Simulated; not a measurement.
# Sr2Ge2O6, a composed functional: a self-consistent calculation at fixed positions

Program: an electronic-structure code (development build), plane waves with its own PAW datasets. The cell is strained, with displaced atoms. It was generated, and needn't be a real material.

## Input

Lengths are in Å, energies in eV and positions fractional. Keys for the starting density, mixing and convergence are left out.

```yaml
crystal:
  lattice:
    - [3.804454, 0.055519, -3.693131]
    - [0.06828, 3.855172, 0.012761]
    - [3.92795, 0.081041, 3.816627]
  atoms:
    - { symbol: Sr, position: [0.999817, 0.017328, 0.98706] }
    - { symbol: Sr, position: [0.490216, 0.991276, 0.502745] }
    - { symbol: Ge, position: [0.983361, 0.51676, 0.529699] }
    - { symbol: Ge, position: [0.500927, 0.480842, 0.989873] }
    - { symbol: O, position: [0.248466, 0.511722, 0.764183] }
    - { symbol: O, position: [0.734328, 0.466046, 0.246403] }
    - { symbol: O, position: [0.992294, 0.030868, 0.521191] }
    - { symbol: O, position: [0.483659, 0.033582, 0.964235] }
    - { symbol: O, position: [0.248685, 0.509996, 0.246222] }
    - { symbol: O, position: [0.747696, 0.486428, 0.762056] }
kpoints:
  mp_grid: { grid: [4, 5, 4], shift: [0.0, 0.0, 0.0] }
magnetization:
  spin_polarized: false
scf:
  occupations: { method: fermi_dirac }
  lower_state_search: "off"
hamiltonian:
  pseudopotentials: { kind: paw }
  xc:
    exchange: { pbe: { weight: 1.0, kappa: 0.792, mu: 0.2612 } }
    correlation: lyp
basis:
  ecutwfc: 420
```

## Result

- Free energy: -19195.2875 eV per cell, -1919.5288 eV per atom (its zero depends on the PAW datasets)
- Energy extrapolated to zero smearing: -19195.2824 eV per cell
- Valence electrons: 84
- k-points at the start of the run: 42
- Spin: not polarised

Electrons near each atom are the smooth valence density's integral over a sphere (radii in Å: Sr 1.40, Ge 1.40, O 0.95). The spheres may overlap, only waves up to 11 Å⁻¹ are summed, and the values aren't ionic charges.

| Atom | Electrons |
|---|---|
| Sr 1 | 8.16 |
| Sr 2 | 8.12 |
| Ge 3 | 14.13 |
| Ge 4 | 14.83 |
| O 5 | 5.84 |
| O 6 | 5.75 |
| O 7 | 5.79 |
| O 8 | 5.86 |
| O 9 | 5.75 |
| O 10 | 5.94 |

Long-wave Fourier components of the smooth valence density, as its integral over the cell times exp(-iG·r), in electrons:

| h k l | d, Å | Re | Im |
|---|---|---|---|
| 0 0 1 | 5.473 | 1.30 | 5.62 |
| 1 0 0 | 5.299 | -0.58 | 0.47 |
| 1 0 1 | 3.863 | -19.3 | 0.17 |
| 0 1 0 | 3.853 | -19.5 | -3.41 |
| 1 0 -1 | 3.753 | -18.9 | -3.11 |
| 0 1 1 | 3.195 | -1.62 | -3.38 |
| 1 1 0 | 3.147 | 2.39 | 0.10 |
| 0 1 -1 | 3.108 | -0.83 | -2.74 |
| 1 -1 0 | 3.087 | -1.42 | -3.02 |
| 1 1 1 | 2.777 | 18.0 | 0.11 |
| 0 0 2 | 2.736 | 16.5 | 0.13 |
| 1 -1 -1 | 2.697 | 16.8 | -0.04 |
| 1 -1 1 | 2.681 | 17.9 | -2.09 |
| 1 1 -1 | 2.681 | 17.2 | 4.23 |

This state isn't known to be the ground state.
